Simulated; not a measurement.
# O4Br2Ni2Bi2, PBE: a self-consistent calculation at fixed positions

Program: an electronic-structure code (development build), plane waves with its own PAW datasets. The cell is a known structure type with other elements put in, at an estimated volume. It was generated, and needn't be a real material.

## Input

Lengths are in Å, energies in eV and positions fractional. Keys for the starting density, mixing and convergence are left out.

```yaml
crystal:
  lattice:
    - [7.418131, 0.0, 0.0]
    - [0.0, 4.047133, 0.0]
    - [-1.18398, 0.0, 5.804381]
  atoms:
    - { symbol: O, position: [0.864, 0.25, 0.513] }
    - { symbol: O, position: [0.136, 0.75, 0.487] }
    - { symbol: O, position: [0.4, 0.25, 0.555] }
    - { symbol: O, position: [0.6, 0.75, 0.445] }
    - { symbol: Br, position: [0.8182, 0.75, 0.036] }
    - { symbol: Br, position: [0.1818, 0.25, 0.964] }
    - { symbol: Ni, position: [0.9092, 0.75, 0.6637] }
    - { symbol: Ni, position: [0.0908, 0.25, 0.3363] }
    - { symbol: Bi, position: [0.5954, 0.25, 0.3101] }
    - { symbol: Bi, position: [0.4046, 0.75, 0.6899] }
kpoints:
  mp_grid: { grid: [3, 5, 3], shift: [0.0, 0.0, 0.5] }
magnetization:
  spin_polarized: true
  magnetic_field: -266.02
scf:
  occupations: { method: gaussian, width: 0.0291 }
hamiltonian:
  pseudopotentials: { kind: paw }
  xc: pbe
basis:
  ecutwfc: 420
```

## Result

- Free energy: -44305.3156 eV per cell, -4430.5316 eV per atom (its zero depends on the PAW datasets)
- Energy extrapolated to zero smearing: -44305.3154 eV per cell
- Valence electrons: 104
- k-points at the start of the run: 15
- Spin: collinear
- Total spin moment of the cell: about -4.0 μB

Electrons near each atom are the smooth valence density's integral over a sphere (radii in Å: O 0.95, Br 1.40, Ni 1.38, Bi 1.40). The spheres may overlap, only waves up to 11 Å⁻¹ are summed, and the values aren't ionic charges. The spin moments are the program's own, from other spheres that don't overlap.

| Atom | Electrons | Spin moment, μB |
|---|---|---|
| O 1 | 5.61 | -0.21 |
| O 2 | 5.61 | -0.21 |
| O 3 | 5.71 | -0.08 |
| O 4 | 5.71 | -0.08 |
| Br 5 | 6.13 | -0.09 |
| Br 6 | 6.13 | -0.09 |
| Ni 7 | 17.08 | -1.50 |
| Ni 8 | 17.08 | -1.50 |
| Bi 9 | 12.89 | -0.01 |
| Bi 10 | 12.89 | -0.01 |

Long-wave Fourier components of the smooth valence density, as its integral over the cell times exp(-iG·r), in electrons:

| h k l | d, Å | Re | Im |
|---|---|---|---|
| 1 0 0 | 7.269 | 10.3 | 0.00 |
| 0 0 1 | 5.804 | -36.7 | 0.00 |
| 1 0 -1 | 5.055 | -2.40 | 0.00 |
| 1 0 1 | 4.149 | -2.44 | 0.00 |
| 2 0 0 | 3.634 | 15.6 | 0.00 |
| 1 1 0 | 3.536 | -10.4 | 0.00 |
| 1 -1 0 | 3.536 | 10.4 | 0.00 |
| 2 0 -1 | 3.401 | 25.8 | 0.00 |
| 0 1 1 | 3.320 | -34.7 | 0.00 |
| 0 1 -1 | 3.320 | 34.7 | 0.00 |
| 1 1 -1 | 3.159 | 5.47 | 0.00 |
| 1 -1 -1 | 3.159 | -5.47 | 0.00 |
| 1 0 -2 | 2.902 | -5.80 | 0.00 |
| 0 0 2 | 2.902 | -3.28 | 0.00 |

This state isn't known to be the ground state.
